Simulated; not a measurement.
# TmSn3, PBE: a self-consistent calculation at fixed positions

Program: an electronic-structure code (development build), plane waves with its own PAW datasets. The cell is a known structure type with other elements put in, then strained and with its atoms displaced. It was generated, and needn't be a real material.

## Input

Lengths are in Å, energies in eV and positions fractional. Keys for the starting density, mixing and convergence are left out.

```yaml
crystal:
  lattice:
    - [0.029474, 4.420856, -0.051884]
    - [4.590757, 0.029474, -0.044565]
    - [2.359656, 2.282842, -5.215389]
  atoms:
    - { symbol: Tm, position: [0.477186, 0.518549, 0.934893] }
    - { symbol: Sn, position: [0.980247, 0.987855, 0.99371] }
    - { symbol: Sn, position: [0.642882, 0.234207, 0.506261] }
    - { symbol: Sn, position: [0.178243, 0.726484, 0.506968] }
kpoints:
  mp_grid: { grid: [5, 4, 4], shift: [0.5, 0.0, 0.5] }
magnetization:
  spin_polarized: false
scf:
  occupations: { method: fermi_dirac }
  lower_state_search: "off"
hamiltonian:
  pseudopotentials: { kind: paw }
  xc: pbe
basis:
  ecutwfc: 420
```

## Result

- Free energy: -30985.3128 eV per cell, -7746.3282 eV per atom (its zero depends on the PAW datasets)
- Energy extrapolated to zero smearing: -30985.1335 eV per cell
- Valence electrons: 65
- k-points at the start of the run: 40
- Spin: not polarised

Electrons near each atom are the smooth valence density's integral over a sphere (radii in Å: Tm 1.40, Sn 1.40). The spheres may overlap, only waves up to 11 Å⁻¹ are summed, and the values aren't ionic charges.

| Atom | Electrons |
|---|---|
| Tm 1 | 20.92 |
| Sn 2 | 12.25 |
| Sn 3 | 12.24 |
| Sn 4 | 12.24 |

Long-wave Fourier components of the smooth valence density, as its integral over the cell times exp(-iG·r), in electrons:

| h k l | d, Å | Re | Im |
|---|---|---|---|
| 0 0 1 | 5.165 | 6.77 | 9.27 |
| 0 1 1 | 4.224 | -6.99 | -4.13 |
| 0 1 0 | 4.165 | -8.53 | 2.89 |
| 1 0 1 | 4.097 | -3.53 | -6.82 |
| 1 0 0 | 4.030 | -9.88 | -2.49 |
| 1 1 1 | 3.204 | 9.41 | -1.37 |
| 1 -1 0 | 3.164 | 8.85 | -2.60 |
| 0 1 2 | 2.780 | -4.28 | -8.58 |
| 1 1 2 | 2.760 | 29.5 | 21.8 |
| 1 0 2 | 2.747 | -2.68 | -11.6 |
| 0 1 -1 | 2.730 | -5.00 | 7.83 |
| 1 -1 1 | 2.701 | 32.4 | 15.5 |
| 1 -1 -1 | 2.694 | 34.8 | 4.59 |
| 1 1 0 | 2.687 | 33.2 | 11.1 |

This state isn't known to be the ground state.
